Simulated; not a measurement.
# Os2P4Ge, a composed functional: a self-consistent calculation at fixed positions

Program: an electronic-structure code (development build), plane waves with its own PAW datasets. The cell is a crystal's, with a point defect. It was generated, and needn't be a real material.

## Input

Lengths are in Å, energies in eV and positions fractional. Keys for the starting density, mixing and convergence are left out.

```yaml
crystal:
  lattice:
    - [5.51967, 0.098306, 0.038027]
    - [0.113742, 6.307884, -0.125708]
    - [0.021755, -0.062155, 3.119141]
  atoms:
    - { symbol: Os, position: [0.009122, 0.00285, 0.010132] }
    - { symbol: Os, position: [0.512903, 0.473822, 0.474907] }
    - { symbol: P, position: [0.154377, 0.368125, 0.02974] }
    - { symbol: P, position: [0.835761, 0.62753, 0.975087] }
    - { symbol: P, position: [0.657953, 0.12549, 0.497662] }
    - { symbol: P, position: [0.352235, 0.858224, 0.472112] }
    - { symbol: Ge, position: [0.905103, 0.339406, 0.449341] }
kpoints:
  mp_grid: { grid: [3, 3, 6], shift: [0.5, 0.0, 0.0] }
magnetization:
  spin_polarized: false
scf:
  occupations: { method: gaussian, width: 0.0338 }
  lower_state_search: "off"
hamiltonian:
  pseudopotentials: { kind: paw }
  xc: { exchange: slater, correlation: pbe }
basis:
  ecutwfc: 420
```

## Result

- Free energy: -29078.7617 eV per cell, -4154.1088 eV per atom (its zero depends on the PAW datasets)
- Energy extrapolated to zero smearing: -29078.7607 eV per cell
- Valence electrons: 66
- k-points at the start of the run: 28
- Spin: not polarised

Electrons near each atom are the smooth valence density's integral over a sphere (radii in Å: Os 1.40, P 1.39, Ge 1.40). The spheres may overlap, only waves up to 11 Å⁻¹ are summed, and the values aren't ionic charges.

| Atom | Electrons |
|---|---|
| Os 1 | 14.88 |
| Os 2 | 15.05 |
| P 3 | 5.45 |
| P 4 | 4.69 |
| P 5 | 5.22 |
| P 6 | 4.38 |
| Ge 7 | 14.83 |

Long-wave Fourier components of the smooth valence density, as its integral over the cell times exp(-iG·r), in electrons:

| h k l | d, Å | Re | Im |
|---|---|---|---|
| 0 1 0 | 6.301 | -6.67 | -13.0 |
| 1 0 0 | 5.516 | 9.92 | 7.42 |
| 1 1 0 | 4.227 | 19.6 | -11.4 |
| 1 -1 0 | 4.078 | 8.43 | 1.69 |
| 0 2 0 | 3.151 | 13.5 | 11.7 |
| 0 0 1 | 3.117 | -9.30 | -5.63 |
| 0 1 -1 | 2.840 | 20.5 | 6.47 |
| 1 2 0 | 2.780 | -3.08 | 2.21 |
| 2 0 0 | 2.758 | 17.6 | 6.10 |
| 0 1 1 | 2.750 | 14.3 | 10.7 |
| 1 0 1 | 2.731 | 13.0 | -7.65 |
| 1 0 -1 | 2.697 | 10.5 | -4.51 |
| 1 -2 0 | 2.694 | -2.08 | -5.67 |
| 2 1 0 | 2.561 | 2.07 | -8.01 |

This state isn't known to be the ground state.
